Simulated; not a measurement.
# FeO3La, r2SCAN: a self-consistent calculation at fixed positions

Program: an electronic-structure code (development build), plane waves with its own PAW datasets. The cell is a slab in vacuum. It was generated, and needn't be a real material.

## Input

Lengths are in Å, energies in eV and positions fractional. Keys for the starting density, mixing and convergence are left out.

```yaml
crystal:
  lattice:
    - [3.912149, 0.0, 0.0]
    - [0.017796, -3.906734, 0.0]
    - [0.0, 0.0, 12.862584]
  atoms:
    - { symbol: Fe, position: [0.53177, 0.495257, 0.22014] }
    - { symbol: O, position: [0.49012, 0.531524, 0.073213] }
    - { symbol: O, position: [0.503325, 0.969042, 0.230884] }
    - { symbol: O, position: [0.975968, 0.411004, 0.232391] }
    - { symbol: La, position: [0.007207, 0.025596, 0.082189] }
kpoints:
  mp_grid: { grid: [5, 5, 1], shift: [0.5, 0.5, 0.0] }
magnetization:
  spin_polarized: false
scf:
  occupations: { method: gaussian, width: 0.2321 }
  lower_state_search: "off"
hamiltonian:
  pseudopotentials: { kind: paw }
  xc: r2scan
basis:
  ecutwfc: 500
```

## Result

- Free energy: -12456.9931 eV per cell, -2491.3986 eV per atom (its zero depends on the PAW datasets)
- Energy extrapolated to zero smearing: -12456.9185 eV per cell
- Valence electrons: 45
- k-points at the start of the run: 13
- Spin: not polarised

Electrons near each atom are the smooth valence density's integral over a sphere (radii in Å: Fe 1.40, O 0.95, La 1.40). The spheres may overlap, only waves up to 11 Å⁻¹ are summed, and the values aren't ionic charges.

| Atom | Electrons |
|---|---|
| Fe 1 | 16.49 |
| O 2 | 5.63 |
| O 3 | 5.62 |
| O 4 | 5.65 |
| La 5 | 8.09 |

Long-wave Fourier components of the smooth valence density, as its integral over the cell times exp(-iG·r), in electrons:

| h k l | d, Å | Re | Im |
|---|---|---|---|
| 0 0 1 | 12.863 | 18.4 | -35.0 |
| 0 0 2 | 6.431 | -17.0 | -19.8 |
| 0 0 3 | 4.287 | -9.49 | 9.39 |
| 1 0 0 | 3.912 | -12.0 | 2.82 |
| 0 1 0 | 3.907 | -11.5 | -1.98 |
| 1 0 1 | 3.743 | 0.69 | 11.6 |
| 1 0 -1 | 3.743 | -5.37 | -11.5 |
| 0 1 1 | 3.738 | -4.23 | 11.0 |
| 0 1 -1 | 3.738 | -0.14 | -11.2 |
| 1 0 2 | 3.342 | 10.9 | 0.94 |
| 1 0 -2 | 3.342 | 9.58 | -7.52 |
| 0 1 2 | 3.339 | 9.45 | 6.07 |
| 0 1 -2 | 3.339 | 10.2 | -1.87 |
| 0 0 4 | 3.216 | 13.6 | 3.59 |

This state isn't known to be the ground state.
